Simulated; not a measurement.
# Ge4N4O2, r2SCAN: a self-consistent calculation at fixed positions

Program: an electronic-structure code (development build), plane waves with its own PAW datasets. The cell matches entry 1001311 of the Crystallography Open Database, at 1.047 times its volume per atom.

## Input

Lengths are in Å, energies in eV and positions fractional. Keys for the starting density, mixing and convergence are left out.

```yaml
crystal:
  lattice:
    - [4.70834461, 2.90755765, 0.0]
    - [4.70834461, -2.90755765, 0.0]
    - [0.0, 0.0, -5.16323752]
  atoms:
    - { symbol: Ge, position: [0.317, 0.031, 0.647] }
    - { symbol: Ge, position: [0.683, 0.969, 0.147] }
    - { symbol: Ge, position: [0.969, 0.683, 0.647] }
    - { symbol: Ge, position: [0.031, 0.317, 0.147] }
    - { symbol: "N", position: [0.343, 0.059, 0.303] }
    - { symbol: "N", position: [0.657, 0.941, 0.803] }
    - { symbol: "N", position: [0.941, 0.657, 0.303] }
    - { symbol: "N", position: [0.059, 0.343, 0.803] }
    - { symbol: O, position: [0.27, 0.73, 0.77] }
    - { symbol: O, position: [0.73, 0.27, 0.27] }
kpoints:
  mp_grid: { grid: [4, 4, 4], shift: [0.5, 0.5, 0.0] }
magnetization:
  spin_polarized: false
scf:
  occupations: { method: fermi_dirac }
  lower_state_search: "off"
hamiltonian:
  pseudopotentials: { kind: paw }
  xc: r2scan
basis:
  ecutwfc: 500
```

## Result

- Free energy: -19888.2220 eV per cell, -1988.8222 eV per atom (its zero depends on the PAW datasets)
- Energy extrapolated to zero smearing: -19888.2220 eV per cell
- Valence electrons: 88
- k-points at the start of the run: 18
- Spin: not polarised

Electrons near each atom are the smooth valence density's integral over a sphere (radii in Å: Ge 1.40, N 1.02, O 0.95). The spheres may overlap, only waves up to 11 Å⁻¹ are summed, and the values aren't ionic charges.

| Atom | Electrons |
|---|---|
| Ge 1 | 14.09 |
| Ge 2 | 14.09 |
| Ge 3 | 14.09 |
| Ge 4 | 14.09 |
| N 5 | 5.14 |
| N 6 | 5.14 |
| N 7 | 5.14 |
| N 8 | 5.14 |
| O 9 | 5.65 |
| O 10 | 5.65 |

Long-wave Fourier components of the smooth valence density, as its integral over the cell times exp(-iG·r), in electrons:

| h k l | d, Å | Re | Im |
|---|---|---|---|
| 0 1 0 | 4.948 | 15.2 | 0.00 |
| 1 0 0 | 4.948 | 15.2 | 0.00 |
| 1 1 0 | 4.708 | -29.8 | 0.00 |
| 0 1 1 | 3.572 | -17.9 | -8.89 |
| 0 1 -1 | 3.572 | 17.9 | -8.89 |
| 1 0 1 | 3.572 | 17.9 | 8.89 |
| 1 0 -1 | 3.572 | -17.9 | 8.89 |
| 1 -1 0 | 2.908 | -19.8 | 0.00 |
| 1 2 0 | 2.762 | -30.1 | 0.00 |
| 2 1 0 | 2.762 | -30.1 | 0.00 |
| 0 0 2 | 2.582 | -27.2 | -24.0 |
| 1 -1 1 | 2.534 | 13.9 | 24.5 |
| 1 -1 -1 | 2.534 | -13.9 | 24.5 |
| 0 2 0 | 2.474 | -1.22 | 0.00 |

This state isn't known to be the ground state.
